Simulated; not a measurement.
# BiAgCs2F6, r2SCAN: a self-consistent calculation at fixed positions

Program: an electronic-structure code (development build), plane waves with its own PAW datasets. The cell is a slab in vacuum. It was generated, and needn't be a real material.

## Input

Lengths are in Å, energies in eV and positions fractional. Keys for the starting density, mixing and convergence are left out.

```yaml
crystal:
  lattice:
    - [6.747133, 0.0, 0.0]
    - [-3.323839, 5.727717, 0.0]
    - [0.0, 0.0, 21.56799119]
  atoms:
    - { symbol: Bi, position: [0.274075, 0.680291, 0.60589747] }
    - { symbol: Ag, position: [0.642899, 0.386395, 0.45149634] }
    - { symbol: Cs, position: [0.905685, 0.032385, 0.52899209] }
    - { symbol: Cs, position: [0.285934, 0.663647, 0.39410254] }
    - { symbol: F, position: [0.428785, 0.537376, 0.52765551] }
    - { symbol: F, position: [0.807261, 0.216383, 0.39628357] }
    - { symbol: F, position: [0.952272, 0.539748, 0.52609025] }
    - { symbol: F, position: [0.303708, 0.223669, 0.40536175] }
    - { symbol: F, position: [0.766809, 0.679566, 0.3977438] }
    - { symbol: F, position: [0.45621, 0.065447, 0.53474239] }
kpoints:
  mp_grid: { grid: [3, 3, 1], shift: [0.5, 0.5, 0.0] }
magnetization:
  spin_polarized: false
scf:
  occupations: { method: fermi_dirac }
  lower_state_search: "off"
hamiltonian:
  pseudopotentials: { kind: paw }
  xc: r2scan
efield:
  axis: 3
  dipole_correction: true
basis:
  ecutwfc: 500
```

## Result

- Free energy: -36244.1899 eV per cell, -3624.4190 eV per atom (its zero depends on the PAW datasets)
- Energy extrapolated to zero smearing: -36244.0608 eV per cell
- Valence electrons: 94
- k-points at the start of the run: 5
- Spin: not polarised

Electrons near each atom are the smooth valence density's integral over a sphere (radii in Å: Bi 1.40, Ag 1.40, Cs 1.40, F 0.96). The spheres may overlap, only waves up to 11 Å⁻¹ are summed, and the values aren't ionic charges.

| Atom | Electrons |
|---|---|
| Bi 1 | 12.47 |
| Ag 2 | 17.75 |
| Cs 3 | 6.66 |
| Cs 4 | 6.67 |
| F 5 | 6.60 |
| F 6 | 6.60 |
| F 7 | 6.61 |
| F 8 | 6.61 |
| F 9 | 6.63 |
| F 10 | 6.59 |

Long-wave Fourier components of the smooth valence density, as its integral over the cell times exp(-iG·r), in electrons:

| h k l | d, Å | Re | Im |
|---|---|---|---|
| 0 0 1 | 21.568 | -82.6 | -9.06 |
| 0 0 2 | 10.784 | 53.6 | 14.3 |
| 0 0 3 | 7.189 | -19.4 | -13.4 |
| 1 0 0 | 5.836 | -13.6 | 2.40 |
| 1 -1 0 | 5.792 | -10.5 | -7.58 |
| 0 1 0 | 5.728 | -21.8 | -2.67 |
| 1 0 1 | 5.633 | 24.1 | -2.40 |
| 1 0 -1 | 5.633 | 0.96 | -5.81 |
| 1 -1 1 | 5.593 | 0.18 | 1.89 |
| 1 -1 -1 | 5.593 | 16.4 | 15.6 |
| 0 1 1 | 5.536 | 8.97 | 7.32 |
| 0 1 -1 | 5.536 | 29.6 | 1.26 |
| 0 0 4 | 5.392 | -7.35 | 6.74 |
| 1 0 2 | 5.132 | -28.7 | 4.52 |

This state isn't known to be the ground state.
